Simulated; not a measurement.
# S4Bi4I4, a composed functional: a self-consistent calculation at fixed positions

Program: an electronic-structure code (development build), plane waves with its own PAW datasets. The cell is a known structure type with other elements put in, at an estimated volume. It was generated, and needn't be a real material.

## Input

Lengths are in Å, energies in eV and positions fractional. Keys for the starting density, mixing and convergence are left out.

```yaml
crystal:
  lattice:
    - [8.698643, 0.0, 0.0]
    - [0.0, 10.34821, 0.0]
    - [0.0, 0.0, 4.262233]
  atoms:
    - { symbol: S, position: [0.835, 0.06, 0.25] }
    - { symbol: S, position: [0.165, 0.94, 0.75] }
    - { symbol: S, position: [0.335, 0.44, 0.25] }
    - { symbol: S, position: [0.665, 0.56, 0.75] }
    - { symbol: Bi, position: [0.118, 0.13, 0.25] }
    - { symbol: Bi, position: [0.882, 0.87, 0.75] }
    - { symbol: Bi, position: [0.618, 0.37, 0.25] }
    - { symbol: Bi, position: [0.382, 0.63, 0.75] }
    - { symbol: I, position: [0.515, 0.825, 0.25] }
    - { symbol: I, position: [0.485, 0.175, 0.75] }
    - { symbol: I, position: [0.015, 0.675, 0.25] }
    - { symbol: I, position: [0.985, 0.325, 0.75] }
kpoints:
  mp_grid: { grid: [2, 2, 4], shift: [0.5, 0.0, 0.5] }
magnetization:
  spin_polarized: false
scf:
  occupations: { method: fermi_dirac, width: 0.0343 }
  lower_state_search: "off"
hamiltonian:
  pseudopotentials: { kind: paw }
  xc:
    exchange: { pbe: { weight: 1.0, kappa: 0.501, mu: 0.2715 } }
    correlation: pbe
basis:
  ecutwfc: 420
```

## Result

- Free energy: -83650.1825 eV per cell, -6970.8485 eV per atom (its zero depends on the PAW datasets)
- Energy extrapolated to zero smearing: -83650.1825 eV per cell
- Valence electrons: 152
- k-points at the start of the run: 4
- Spin: not polarised

Electrons near each atom are the smooth valence density's integral over a sphere (radii in Å: S 1.32, Bi 1.40, I 1.40). The spheres may overlap, only waves up to 11 Å⁻¹ are summed, and the values aren't ionic charges.

| Atom | Electrons |
|---|---|
| S 1 | 5.19 |
| S 2 | 5.19 |
| S 3 | 5.19 |
| S 4 | 5.19 |
| Bi 5 | 12.62 |
| Bi 6 | 12.62 |
| Bi 7 | 12.62 |
| Bi 8 | 12.62 |
| I 9 | 15.06 |
| I 10 | 15.06 |
| I 11 | 15.06 |
| I 12 | 15.06 |

Long-wave Fourier components of the smooth valence density, as its integral over the cell times exp(-iG·r), in electrons:

| h k l | d, Å | Re | Im |
|---|---|---|---|
| 1 1 0 | 6.659 | 8.15 | 0.00 |
| 1 -1 0 | 6.659 | 8.15 | 0.00 |
| 0 2 0 | 5.174 | -22.4 | 0.00 |
| 1 2 0 | 4.447 | -22.8 | 0.00 |
| 1 -2 0 | 4.447 | 22.8 | 0.00 |
| 2 0 0 | 4.349 | 46.8 | 0.00 |
| 2 1 0 | 4.010 | -15.8 | 0.00 |
| 2 -1 0 | 4.010 | 15.8 | 0.00 |
| 0 1 1 | 3.941 | 9.61 | 0.00 |
| 0 1 -1 | 3.941 | -9.61 | 0.00 |
| 1 1 1 | 3.590 | -4.26 | 0.00 |
| 1 1 -1 | 3.590 | 4.26 | 0.00 |
| 1 -1 1 | 3.590 | -4.26 | 0.00 |
| 1 -1 -1 | 3.590 | 4.26 | 0.00 |

This state isn't known to be the ground state.
